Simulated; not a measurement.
# Mn2CaGe2, PBE: a self-consistent calculation at fixed positions

Program: an electronic-structure code (development build), plane waves with its own PAW datasets. The cell is a known structure type with other elements put in, then strained and with its atoms displaced. It was generated, and needn't be a real material.

## Input

Lengths are in Å, energies in eV and positions fractional. Keys for the starting density, mixing and convergence are left out.

```yaml
crystal:
  lattice:
    - [4.320829, 0.027615, 0.006032]
    - [-2.136499, 3.578908, 0.00586]
    - [0.010137, 0.017225, 6.756228]
  atoms:
    - { symbol: Mn, position: [0.335736, 0.658879, 0.638687] }
    - { symbol: Mn, position: [0.655105, 0.331598, 0.380049] }
    - { symbol: Ca, position: [0.005748, 0.0112, 0.002876] }
    - { symbol: Ge, position: [0.33473, 0.666927, 0.250933] }
    - { symbol: Ge, position: [0.692277, 0.34656, 0.734353] }
kpoints:
  mp_grid: { grid: [5, 5, 3], shift: [0.5, 0.0, 0.0] }
magnetization:
  spin_polarized: false
scf:
  occupations: { method: fermi_dirac }
  lower_state_search: "off"
hamiltonian:
  pseudopotentials: { kind: paw }
  xc: pbe
basis:
  ecutwfc: 420
```

## Result

- Free energy: -18203.0039 eV per cell, -3640.6008 eV per atom (its zero depends on the PAW datasets)
- Energy extrapolated to zero smearing: -18202.8259 eV per cell
- Valence electrons: 68
- k-points at the start of the run: 38
- Spin: not polarised

Electrons near each atom are the smooth valence density's integral over a sphere (radii in Å: Mn 1.40, Ca 1.40, Ge 1.40). The spheres may overlap, only waves up to 11 Å⁻¹ are summed, and the values aren't ionic charges.

| Atom | Electrons |
|---|---|
| Mn 1 | 14.32 |
| Mn 2 | 14.33 |
| Ca 3 | 8.48 |
| Ge 4 | 13.01 |
| Ge 5 | 13.13 |

Long-wave Fourier components of the smooth valence density, as its integral over the cell times exp(-iG·r), in electrons:

| h k l | d, Å | Re | Im |
|---|---|---|---|
| 0 0 1 | 6.756 | -11.7 | 0.90 |
| 1 0 0 | 3.724 | -15.3 | 0.20 |
| 1 -1 0 | 3.682 | -15.2 | 0.72 |
| 0 1 0 | 3.592 | -16.8 | -0.33 |
| 0 0 2 | 3.378 | -15.5 | -1.98 |
| 1 0 1 | 3.268 | 9.55 | -0.29 |
| 1 0 -1 | 3.255 | 19.2 | -3.03 |
| 1 -1 -1 | 3.233 | 10.1 | 3.00 |
| 1 -1 1 | 3.232 | 16.1 | 0.61 |
| 0 1 1 | 3.179 | 17.5 | -0.29 |
| 0 1 -1 | 3.165 | 10.4 | 3.02 |
| 1 0 2 | 2.508 | -0.94 | 1.05 |
| 1 0 -2 | 2.496 | 26.1 | 1.29 |
| 1 -1 -2 | 2.489 | -0.45 | -2.95 |

This state isn't known to be the ground state.
